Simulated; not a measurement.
# ErIn, r2SCAN: a self-consistent calculation at fixed positions

Program: an electronic-structure code (development build), plane waves with its own PAW datasets. The cell is a known structure type with other elements put in, at an estimated volume. It was generated, and needn't be a real material.

## Input

Lengths are in Å, energies in eV and positions fractional. Keys for the starting density, mixing and convergence are left out.

```yaml
crystal:
  lattice:
    - [0.0, 2.759149, 2.759149]
    - [2.759149, 0.0, 2.759149]
    - [2.759149, 2.759149, 0.0]
  atoms:
    - { symbol: Er, position: [0.0, 0.0, 0.0] }
    - { symbol: In, position: [0.5, 0.5, 0.5] }
kpoints:
  mp_grid: { grid: [6, 6, 6], shift: [0.0, 0.0, 0.0] }
magnetization:
  spin_polarized: false
scf:
  occupations: { method: cold, width: 0.0411 }
hamiltonian:
  pseudopotentials: { kind: paw }
  xc: r2scan
basis:
  ecutwfc: 500
```

## Result

- Free energy: -17707.0158 eV per cell, -8853.5079 eV per atom (its zero depends on the PAW datasets)
- Energy extrapolated to zero smearing: -17707.0140 eV per cell
- Valence electrons: 35
- k-points at the start of the run: 112 (the crystal's symmetry wasn't imposed)
- Spin: not polarised

Electrons near each atom are the smooth valence density's integral over a sphere (radii in Å: Er 1.40, In 1.40). The spheres may overlap, only waves up to 11 Å⁻¹ are summed, and the values aren't ionic charges.

| Atom | Electrons |
|---|---|
| Er 1 | 20.31 |
| In 2 | 11.91 |

Long-wave Fourier components of the smooth valence density, as its integral over the cell times exp(-iG·r), in electrons:

| h k l | d, Å | Re | Im |
|---|---|---|---|
| 0 0 1 | 3.186 | 7.14 | 0.00 |
| 0 1 0 | 3.186 | 7.14 | 0.00 |
| 1 0 0 | 3.186 | 7.14 | 0.00 |
| 1 1 1 | 3.186 | 7.12 | 0.00 |
| 0 1 1 | 2.759 | 20.6 | 0.00 |
| 1 0 1 | 2.759 | 20.6 | 0.00 |
| 1 1 0 | 2.759 | 20.6 | 0.00 |
| 1 2 1 | 1.951 | 14.5 | 0.00 |
| 2 1 1 | 1.951 | 14.5 | 0.00 |
| 0 1 -1 | 1.951 | 14.5 | 0.00 |
| 1 0 -1 | 1.951 | 14.5 | 0.00 |
| 1 1 2 | 1.951 | 14.5 | 0.00 |
| 1 -1 0 | 1.951 | 14.5 | 0.00 |
| 0 1 2 | 1.664 | 4.56 | 0.00 |

This state isn't known to be the ground state.
